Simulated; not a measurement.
# Ni2H2Sc, PBEsol: a self-consistent calculation at fixed positions

Program: an electronic-structure code (development build), plane waves with its own PAW datasets. The cell is a known structure type with other elements put in, then strained and with its atoms displaced. It was generated, and needn't be a real material.

## Input

Lengths are in Å, energies in eV and positions fractional. Keys for the starting density, mixing and convergence are left out.

```yaml
crystal:
  lattice:
    - [3.658959, 0.012101, -0.006604]
    - [-1.819, 3.171245, -0.014415]
    - [-0.006743, -0.020886, 3.850406]
  atoms:
    - { symbol: Ni, position: [0.332512, 0.6644, 0.492814] }
    - { symbol: Ni, position: [0.663452, 0.345418, 0.518705] }
    - { symbol: H, position: [0.659228, 0.321355, 0.01284] }
    - { symbol: H, position: [0.326753, 0.664131, 0.007828] }
    - { symbol: Sc, position: [0.016432, 0.998394, 0.996946] }
kpoints:
  mp_grid: { grid: [6, 6, 5], shift: [0.0, 0.0, 0.0] }
magnetization:
  spin_polarized: false
scf:
  occupations: { method: tetrahedron }
  lower_state_search: "off"
hamiltonian:
  pseudopotentials: { kind: paw }
  xc: pbesol
basis:
  ecutwfc: 420
```

## Result

- Free energy: -13753.3536 eV per cell, -2750.6707 eV per atom (its zero depends on the PAW datasets)
- Valence electrons: 49
- k-points at the start of the run: 92
- Spin: not polarised

Electrons near each atom are the smooth valence density's integral over a sphere (radii in Å: Ni 1.38, H 0.66, Sc 1.40). The spheres may overlap, only waves up to 11 Å⁻¹ are summed, and the values aren't ionic charges.

| Atom | Electrons |
|---|---|
| Ni 1 | 18.38 |
| Ni 2 | 18.38 |
| H 3 | 0.67 |
| H 4 | 0.67 |
| Sc 5 | 9.68 |

Long-wave Fourier components of the smooth valence density, as its integral over the cell times exp(-iG·r), in electrons:

| h k l | d, Å | Re | Im |
|---|---|---|---|
| 0 0 1 | 3.850 | -20.9 | 1.14 |
| 1 0 0 | 3.180 | -8.26 | -0.91 |
| 0 1 0 | 3.177 | -9.07 | 0.50 |
| 1 -1 0 | 3.162 | -6.80 | -1.31 |
| 0 1 -1 | 2.464 | 16.1 | -0.04 |
| 1 0 -1 | 2.462 | 18.6 | -0.02 |
| 1 -1 1 | 2.446 | 17.3 | -0.36 |
| 1 0 1 | 2.442 | 15.1 | -0.68 |
| 1 -1 -1 | 2.441 | 13.7 | 0.01 |
| 0 1 1 | 2.437 | 19.2 | -0.82 |
| 0 0 2 | 1.925 | 24.5 | -1.40 |
| 1 1 0 | 1.838 | 23.7 | -0.61 |
| 2 -1 0 | 1.829 | 23.5 | 0.37 |
| 1 -2 0 | 1.828 | 23.4 | 0.97 |

This state isn't known to be the ground state.
